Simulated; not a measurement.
# YbGe2Pd2, a composed functional: a self-consistent calculation at fixed positions

Program: an electronic-structure code (development build), plane waves with its own PAW datasets. The cell matches entry 1540945 of the Crystallography Open Database, at 0.979 times its volume per atom.

## Input

Lengths are in Å, energies in eV and positions fractional. Keys for the starting density, mixing and convergence are left out.

```yaml
crystal:
  lattice:
    - [0.0, 4.254371, 0.0]
    - [4.254371, 0.0, 0.0]
    - [2.127185, 2.127185, -4.965799]
  atoms:
    - { symbol: Yb, position: [0.0, 0.0, 0.0] }
    - { symbol: Ge, position: [0.375, 0.375, 0.25] }
    - { symbol: Ge, position: [0.625, 0.625, 0.75] }
    - { symbol: Pd, position: [0.75, 0.25, 0.5] }
    - { symbol: Pd, position: [0.25, 0.75, 0.5] }
kpoints:
  mp_grid: { grid: [3, 3, 2], shift: [0, 0, 0] }
magnetization:
  spin_polarized: false
scf:
  occupations: { method: fermi_dirac, width: 0.0914 }
hamiltonian:
  pseudopotentials: { kind: paw }
  xc: { preset: r2scan0, exx: 0.215 }
basis:
  ecutwfc: 500
```

## Result

The hybrid ran on the mesh above. Its free energy and density were then corrected to a 5×5×4 mesh, by adding the change that an r2SCAN run showed between the two meshes.

- Free energy: -36378.7617 eV per cell, -7275.7523 eV per atom (its zero depends on the PAW datasets)
- Valence electrons: 88
- k-points at the start of the run: 8
- Spin: not polarised

Electrons near each atom are the smooth valence density's integral over a sphere (radii in Å: Yb 1.40, Ge 1.40, Pd 1.40). The spheres may overlap, only waves up to 11 Å⁻¹ are summed, and the values aren't ionic charges.

| Atom | Electrons |
|---|---|
| Yb 1 | 22.03 |
| Ge 2 | 13.31 |
| Ge 3 | 13.31 |
| Pd 4 | 17.65 |
| Pd 5 | 17.65 |

Long-wave Fourier components of the smooth valence density, as its integral over the cell times exp(-iG·r), in electrons:

| h k l | d, Å | Re | Im |
|---|---|---|---|
| 0 0 1 | 4.966 | -10.1 | 0.00 |
| 1 0 1 | 3.911 | 3.22 | 0.00 |
| 0 1 0 | 3.911 | 3.22 | 0.00 |
| 0 1 1 | 3.911 | 3.22 | 0.00 |
| 1 0 0 | 3.911 | 3.22 | 0.00 |
| 1 1 1 | 3.008 | 12.4 | 0.00 |
| 1 -1 0 | 3.008 | 12.4 | 0.00 |
| 0 1 2 | 2.613 | 27.7 | 0.00 |
| 1 0 2 | 2.613 | 27.7 | 0.00 |
| 0 1 -1 | 2.613 | 27.7 | 0.00 |
| 1 0 -1 | 2.613 | 27.7 | 0.00 |
| 1 1 0 | 2.573 | 35.3 | 0.00 |
| 1 1 2 | 2.573 | 35.3 | 0.00 |
| 1 -1 1 | 2.573 | 35.3 | 0.00 |

This state isn't known to be the ground state.
